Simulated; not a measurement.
# IrCs2F6, a composed functional: a self-consistent calculation at fixed positions

Program: an electronic-structure code (development build), plane waves with its own PAW datasets. The cell is a slab in vacuum. It was generated, and needn't be a real material.

## Input

Lengths are in Å, energies in eV and positions fractional. Keys for the starting density, mixing and convergence are left out.

```yaml
crystal:
  lattice:
    - [6.326445, 0.0, 0.0]
    - [-3.220443, -5.472221, 0.0]
    - [0.0, 0.0, 14.467211]
  atoms:
    - { symbol: Ir, position: [0.995727, 0.99322, 0.172125] }
    - { symbol: Cs, position: [0.320894, 0.676295, 0.070766] }
    - { symbol: Cs, position: [0.665015, 0.325198, 0.266777] }
    - { symbol: F, position: [0.281335, 0.131005, 0.112267] }
    - { symbol: F, position: [0.85071, 0.707997, 0.097577] }
    - { symbol: F, position: [0.889212, 0.165045, 0.109269] }
    - { symbol: F, position: [0.163733, 0.301696, 0.238122] }
    - { symbol: F, position: [0.692413, 0.844347, 0.26215] }
    - { symbol: F, position: [0.146427, 0.850833, 0.250906] }
kpoints:
  mp_grid: { grid: [4, 4, 1], shift: [0.0, 0.5, 0.0] }
magnetization:
  spin_polarized: false
scf:
  occupations: { method: fermi_dirac, width: 0.0105 }
  lower_state_search: "off"
hamiltonian:
  pseudopotentials: { kind: paw }
  xc: { exchange: r2scan, correlation: pbe }
basis:
  ecutwfc: 500
```

## Result

- Free energy: -28179.0121 eV per cell, -3131.0013 eV per atom (its zero depends on the PAW datasets)
- Energy extrapolated to zero smearing: -28179.0024 eV per cell
- Valence electrons: 77
- k-points at the start of the run: 8
- Spin: not polarised

Electrons near each atom are the smooth valence density's integral over a sphere (radii in Å: Ir 1.40, Cs 1.40, F 0.96). The spheres may overlap, only waves up to 11 Å⁻¹ are summed, and the values aren't ionic charges.

| Atom | Electrons |
|---|---|
| Ir 1 | 17.04 |
| Cs 2 | 6.69 |
| Cs 3 | 6.70 |
| F 4 | 6.87 |
| F 5 | 6.79 |
| F 6 | 6.86 |
| F 7 | 6.77 |
| F 8 | 6.70 |
| F 9 | 6.74 |

Long-wave Fourier components of the smooth valence density, as its integral over the cell times exp(-iG·r), in electrons:

| h k l | d, Å | Re | Im |
|---|---|---|---|
| 0 0 1 | 14.467 | 30.8 | -60.6 |
| 0 0 2 | 7.234 | -26.6 | -36.3 |
| 1 -1 0 | 5.502 | 20.1 | -0.44 |
| 0 1 0 | 5.472 | 20.0 | 1.13 |
| 1 0 0 | 5.452 | 20.9 | -1.49 |
| 1 -1 1 | 5.143 | 7.59 | -16.3 |
| 1 -1 -1 | 5.143 | 10.3 | 18.9 |
| 0 1 1 | 5.118 | 7.46 | -15.8 |
| 0 1 -1 | 5.118 | 9.21 | 19.4 |
| 1 0 1 | 5.102 | 10.8 | -20.7 |
| 1 0 -1 | 5.102 | 10.9 | 14.2 |
| 0 0 3 | 4.822 | -17.9 | 2.94 |
| 1 -1 2 | 4.379 | -10.3 | -13.2 |
| 1 -1 -2 | 4.379 | -10.7 | 16.8 |

This state isn't known to be the ground state.
